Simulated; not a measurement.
# TbGe2Co2Mn2As2Nb2, r2SCAN: a self-consistent calculation at fixed positions

Program: an electronic-structure code (development build), plane waves with its own PAW datasets. The cell is a stack of two films. It was generated, and needn't be a real material.

## Input

Lengths are in Å, energies in eV and positions fractional. Keys for the starting density, mixing and convergence are left out.

```yaml
crystal:
  lattice:
    - [5.114494, 0.029939, 0.065537]
    - [0.664121, -4.118691, 0.005698]
    - [0.133448, 0.007948, 10.653818]
  atoms:
    - { symbol: Tb, position: [0.734553, 0.722883, 0.178841] }
    - { symbol: Ge, position: [0.092754, 0.047201, 0.31153] }
    - { symbol: Ge, position: [0.385113, 0.405907, 0.043182] }
    - { symbol: Co, position: [0.141964, 0.013414, 0.092411] }
    - { symbol: Co, position: [0.302256, 0.471238, 0.284799] }
    - { symbol: Mn, position: [0.833913, 0.466737, 0.918264] }
    - { symbol: Mn, position: [0.340482, 0.936897, 0.903769] }
    - { symbol: As, position: [0.37367, 0.422689, 0.755093] }
    - { symbol: As, position: [0.820746, 0.917366, 0.472193] }
    - { symbol: Nb, position: [0.774761, 0.49776, 0.628563] }
    - { symbol: Nb, position: [0.309194, 0.957252, 0.603743] }
kpoints:
  mp_grid: { grid: [4, 5, 2], shift: [0.0, 0.0, 0.0] }
magnetization:
  spin_polarized: false
scf:
  occupations: { method: fermi_dirac }
  lower_state_search: standard
hamiltonian:
  pseudopotentials: { kind: paw }
  xc: r2scan
basis:
  ecutwfc: 500
```

## Result

- Free energy: -55476.9865 eV per cell, -5043.3624 eV per atom (its zero depends on the PAW datasets)
- Valence electrons: 167
- Spin: not polarised

Electrons near each atom are the smooth valence density's integral over a sphere (radii in Å: Tb 1.40, Ge 1.40, Co 1.39, Mn 1.40, As 1.40, Nb 1.40). The spheres may overlap, only waves up to 11 Å⁻¹ are summed, and the values aren't ionic charges.

| Atom | Electrons |
|---|---|
| Tb 1 | 16.84 |
| Ge 2 | 13.37 |
| Ge 3 | 13.18 |
| Co 4 | 16.91 |
| Co 5 | 16.60 |
| Mn 6 | 13.98 |
| Mn 7 | 14.44 |
| As 8 | 14.31 |
| As 9 | 14.31 |
| Nb 10 | 11.25 |
| Nb 11 | 11.10 |

Long-wave Fourier components of the smooth valence density, as its integral over the cell times exp(-iG·r), in electrons:

| h k l | d, Å | Re | Im |
|---|---|---|---|
| 0 0 1 | 10.651 | 18.6 | -14.1 |
| 0 0 2 | 5.326 | -2.88 | -9.04 |
| 1 0 0 | 5.053 | -1.91 | -22.1 |
| 1 0 1 | 4.611 | -12.5 | -32.6 |
| 1 0 -1 | 4.521 | -2.94 | 2.04 |
| 0 1 0 | 4.122 | -1.97 | 5.40 |
| 0 1 -1 | 3.846 | -18.9 | 6.70 |
| 0 1 1 | 3.843 | -2.77 | -17.2 |
| 1 0 2 | 3.713 | 12.2 | 18.2 |
| 1 0 -2 | 3.620 | 2.59 | 11.0 |
| 0 0 3 | 3.550 | 6.21 | 15.3 |
| 1 1 0 | 3.465 | 1.56 | -14.9 |
| 1 1 1 | 3.311 | 10.3 | -20.9 |
| 1 1 -1 | 3.280 | -13.4 | -15.5 |

This state isn't known to be the ground state.
